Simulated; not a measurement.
# Ge4Ni2Tb2, PBE: a self-consistent calculation at fixed positions

Program: an electronic-structure code (development build), plane waves with its own PAW datasets. The cell is strained, with displaced atoms. It was generated, and needn't be a real material.

## Input

Lengths are in Å, energies in eV and positions fractional. Keys for the starting density, mixing and convergence are left out.

```yaml
crystal:
  lattice:
    - [4.012296, 2.6e-05, 1.5e-05]
    - [2.006096, -7.989098, 0.000108]
    - [-1.5e-05, 5.0e-05, -3.93732]
  atoms:
    - { symbol: Ge, position: [0.48538, 0.10467, 0.774661], spin: 0.0 }
    - { symbol: Ge, position: [0.513815, 0.897386, 0.274577], spin: 0.0 }
    - { symbol: Ge, position: [0.665469, 0.508911, 0.707277], spin: 0.0 }
    - { symbol: Ge, position: [0.216619, 0.507663, 0.303255], spin: 0.0 }
    - { symbol: Ni, position: [0.317234, 0.404717, 0.804177], spin: 2.0 }
    - { symbol: Ni, position: [0.68452, 0.641653, 0.26839], spin: -2.0 }
    - { symbol: Tb, position: [0.208459, 0.780759, 0.730647], spin: 6.0 }
    - { symbol: Tb, position: [0.862761, 0.219999, 0.289162], spin: -6.0 }
kpoints:
  mp_grid: { grid: [5, 3, 5], shift: [0.0, 0.0, 0.0] }
magnetization:
  spin_polarized: true
scf:
  occupations: { method: methfessel_paxton, width: 0.0783 }
hamiltonian:
  pseudopotentials: { kind: paw }
  xc: pbe
basis:
  ecutwfc: 420
```

## Result

- Free energy: -48746.0496 eV per cell, -6093.2562 eV per atom (its zero depends on the PAW datasets)
- Energy extrapolated to zero smearing: -48746.0497 eV per cell
- Valence electrons: 130
- k-points at the start of the run: 38
- Spin: collinear
- Total spin moment of the cell: about 0.1 μB

Electrons near each atom are the smooth valence density's integral over a sphere (radii in Å: Ge 1.40, Ni 1.38, Tb 1.40). The spheres may overlap, only waves up to 11 Å⁻¹ are summed, and the values aren't ionic charges. The spin moments are the program's own, from other spheres that don't overlap.

| Atom | Electrons | Spin moment, μB |
|---|---|---|
| Ge 1 | 13.18 | 0.01 |
| Ge 2 | 13.57 | 0.00 |
| Ge 3 | 14.63 | 0.00 |
| Ge 4 | 13.98 | 0.00 |
| Ni 5 | 18.99 | 0.01 |
| Ni 6 | 18.80 | 0.00 |
| Tb 7 | 17.12 | 5.85 |
| Tb 8 | 16.87 | -5.85 |

Long-wave Fourier components of the smooth valence density, as its integral over the cell times exp(-iG·r), in electrons:

| h k l | d, Å | Re | Im |
|---|---|---|---|
| 0 1 0 | 7.989 | -23.8 | 4.92 |
| 0 2 0 | 3.995 | 4.53 | -3.01 |
| 0 0 1 | 3.937 | -8.33 | -0.18 |
| 1 0 0 | 3.892 | -25.1 | -4.15 |
| 1 1 0 | 3.892 | 0.71 | -3.29 |
| 0 1 -1 | 3.532 | -4.37 | -2.41 |
| 0 1 1 | 3.532 | 9.14 | -7.29 |
| 1 -1 0 | 3.205 | -4.71 | 9.03 |
| 1 2 0 | 3.205 | 11.3 | -7.45 |
| 0 2 -1 | 2.804 | 14.5 | -3.16 |
| 0 2 1 | 2.804 | -14.2 | 10.9 |
| 1 1 -1 | 2.768 | 18.5 | -3.43 |
| 1 0 -1 | 2.768 | -29.4 | 4.80 |
| 1 0 1 | 2.768 | 24.2 | -15.8 |

This state isn't known to be the ground state. An open f shell has many self-consistent states, and a run often ends in a higher one.
